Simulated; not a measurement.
# Cu2Cr4S8, a composed functional: a self-consistent calculation at fixed positions

Program: an electronic-structure code (development build), plane waves with its own PAW datasets. The cell matches entry 9014559 of the Crystallography Open Database, at 1.039 times its volume per atom.

## Input

Lengths are in Å, energies in eV and positions fractional. Keys for the starting density, mixing and convergence are left out.

```yaml
crystal:
  lattice:
    - [0.0, 4.97247424, 4.97247424]
    - [4.97247424, 0.0, 4.97247424]
    - [4.97247424, 4.97247424, 0.0]
  atoms:
    - { symbol: Cu, position: [0.0, 0.0, 0.0] }
    - { symbol: Cu, position: [0.25, 0.25, 0.25] }
    - { symbol: Cr, position: [0.625, 0.625, 0.625] }
    - { symbol: Cr, position: [0.125, 0.625, 0.625] }
    - { symbol: Cr, position: [0.625, 0.625, 0.125] }
    - { symbol: Cr, position: [0.625, 0.125, 0.625] }
    - { symbol: S, position: [0.385, 0.385, 0.385] }
    - { symbol: S, position: [0.405, 0.865, 0.865] }
    - { symbol: S, position: [0.385, 0.385, 0.845] }
    - { symbol: S, position: [0.865, 0.405, 0.865] }
    - { symbol: S, position: [0.845, 0.385, 0.385] }
    - { symbol: S, position: [0.865, 0.865, 0.865] }
    - { symbol: S, position: [0.385, 0.845, 0.385] }
    - { symbol: S, position: [0.865, 0.865, 0.405] }
kpoints:
  mp_grid: { grid: [3, 3, 3], shift: [0.0, 0.0, 0.0] }
magnetization:
  spin_polarized: false
scf:
  occupations: { method: fermi_dirac }
  lower_state_search: "off"
hamiltonian:
  pseudopotentials: { kind: paw }
  xc: { exchange: rpbe, correlation: lyp }
basis:
  ecutwfc: 420
```

## Result

- Free energy: -34051.5283 eV per cell, -2432.2520 eV per atom (its zero depends on the PAW datasets)
- Energy extrapolated to zero smearing: -34051.1076 eV per cell
- Valence electrons: 142
- k-points at the start of the run: 4
- Spin: not polarised

Electrons near each atom are the smooth valence density's integral over a sphere (radii in Å: Cu 1.40, Cr 1.40, S 1.32). The spheres may overlap, only waves up to 11 Å⁻¹ are summed, and the values aren't ionic charges.

| Atom | Electrons |
|---|---|
| Cu 1 | 18.65 |
| Cu 2 | 18.65 |
| Cr 3 | 13.52 |
| Cr 4 | 13.52 |
| Cr 5 | 13.52 |
| Cr 6 | 13.52 |
| S 7 | 5.46 |
| S 8 | 5.46 |
| S 9 | 5.46 |
| S 10 | 5.46 |
| S 11 | 5.46 |
| S 12 | 5.46 |
| S 13 | 5.46 |
| S 14 | 5.46 |

Long-wave Fourier components of the smooth valence density, as its integral over the cell times exp(-iG·r), in electrons:

| h k l | d, Å | Re | Im |
|---|---|---|---|
| 0 0 1 | 5.742 | -2.45 | 2.45 |
| 0 1 0 | 5.742 | -2.45 | 2.45 |
| 1 0 0 | 5.742 | -2.45 | 2.45 |
| 1 1 1 | 5.742 | -2.45 | -2.45 |
| 0 1 -1 | 3.516 | 31.3 | 0.00 |
| 1 0 -1 | 3.516 | 31.3 | 0.00 |
| 1 1 2 | 3.516 | 31.3 | 0.00 |
| 1 2 1 | 3.516 | 31.3 | 0.00 |
| 1 -1 0 | 3.516 | 31.3 | 0.00 |
| 2 1 1 | 3.516 | 31.3 | 0.00 |
| 0 1 2 | 2.998 | 27.3 | 27.3 |
| 0 2 1 | 2.998 | 27.3 | 27.3 |
| 1 0 2 | 2.998 | 27.3 | 27.3 |
| 1 1 -1 | 2.998 | 27.3 | -27.3 |

This state isn't known to be the ground state.
